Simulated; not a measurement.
# La3Cu3Ga9, r2SCAN: a self-consistent calculation at fixed positions

Program: an electronic-structure code (development build), plane waves with its own PAW datasets. The cell is a slab in vacuum. It was generated, and needn't be a real material.

## Input

Lengths are in Å, energies in eV and positions fractional. Keys for the starting density, mixing and convergence are left out.

```yaml
crystal:
  lattice:
    - [6.130588, 0.0, 0.0]
    - [1.57916, -4.052604, 0.0]
    - [0.0, 0.0, 27.78014379]
  atoms:
    - { symbol: La, position: [0.770623, 0.136408, 0.30597394] }
    - { symbol: La, position: [0.078151, 0.97515, 0.44871979] }
    - { symbol: La, position: [0.369123, 0.859929, 0.5875802] }
    - { symbol: Cu, position: [0.116059, 0.452624, 0.35791924] }
    - { symbol: Cu, position: [0.416085, 0.351246, 0.49982824] }
    - { symbol: Cu, position: [0.724082, 0.19329, 0.64333722] }
    - { symbol: Ga, position: [0.495778, 0.286502, 0.41164805] }
    - { symbol: Ga, position: [0.79156, 0.155784, 0.55226059] }
    - { symbol: Ga, position: [0.105908, 0.025362, 0.69402606] }
    - { symbol: Ga, position: [0.343474, 0.832377, 0.33962925] }
    - { symbol: Ga, position: [0.657105, 0.704947, 0.48297509] }
    - { symbol: Ga, position: [0.949409, 0.586766, 0.62398842] }
    - { symbol: Ga, position: [0.712583, 0.672663, 0.39304277] }
    - { symbol: Ga, position: [0.021751, 0.526963, 0.53556509] }
    - { symbol: Ga, position: [0.325502, 0.412216, 0.67444903] }
kpoints:
  mp_grid: { grid: [3, 5, 1], shift: [0.0, 0.5, 0.0] }
magnetization:
  spin_polarized: false
scf:
  occupations: { method: fermi_dirac }
  lower_state_search: "off"
hamiltonian:
  pseudopotentials: { kind: paw }
  xc: r2scan
efield:
  axis: 3
  dipole_correction: true
basis:
  ecutwfc: 500
```

## Result

- Free energy: -72804.1986 eV per cell, -4853.6132 eV per atom (its zero depends on the PAW datasets)
- Energy extrapolated to zero smearing: -72804.0671 eV per cell
- Valence electrons: 207
- k-points at the start of the run: 8
- Spin: not polarised

Electrons near each atom are the smooth valence density's integral over a sphere (radii in Å: La 1.40, Cu 1.40, Ga 1.40). The spheres may overlap, only waves up to 11 Å⁻¹ are summed, and the values aren't ionic charges.

| Atom | Electrons |
|---|---|
| La 1 | 8.11 |
| La 2 | 8.12 |
| La 3 | 8.14 |
| Cu 4 | 18.53 |
| Cu 5 | 18.69 |
| Cu 6 | 18.54 |
| Ga 7 | 12.15 |
| Ga 8 | 12.14 |
| Ga 9 | 11.89 |
| Ga 10 | 12.02 |
| Ga 11 | 12.16 |
| Ga 12 | 12.11 |
| Ga 13 | 12.28 |
| Ga 14 | 12.34 |
| Ga 15 | 12.10 |

Long-wave Fourier components of the smooth valence density, as its integral over the cell times exp(-iG·r), in electrons:

| h k l | d, Å | Re | Im |
|---|---|---|---|
| 0 0 1 | 27.780 | -151 | 4.73 |
| 0 0 2 | 13.890 | 35.7 | -2.64 |
| 0 0 3 | 9.260 | 40.7 | -4.01 |
| 0 0 4 | 6.945 | -33.9 | 5.46 |
| 1 0 0 | 5.712 | -0.22 | 1.58 |
| 1 0 1 | 5.595 | 1.45 | 4.29 |
| 1 0 -1 | 5.595 | 9.51 | -16.7 |
| 0 0 5 | 5.556 | -16.5 | 3.60 |
| 1 0 2 | 5.283 | -1.75 | -0.98 |
| 1 0 -2 | 5.283 | -28.0 | 27.3 |
| 1 0 3 | 4.862 | 0.63 | 2.81 |
| 1 0 -3 | 4.862 | 34.6 | -22.9 |
| 0 0 6 | 4.630 | 48.0 | -16.0 |
| 1 0 4 | 4.412 | -8.74 | -18.6 |

This state isn't known to be the ground state.
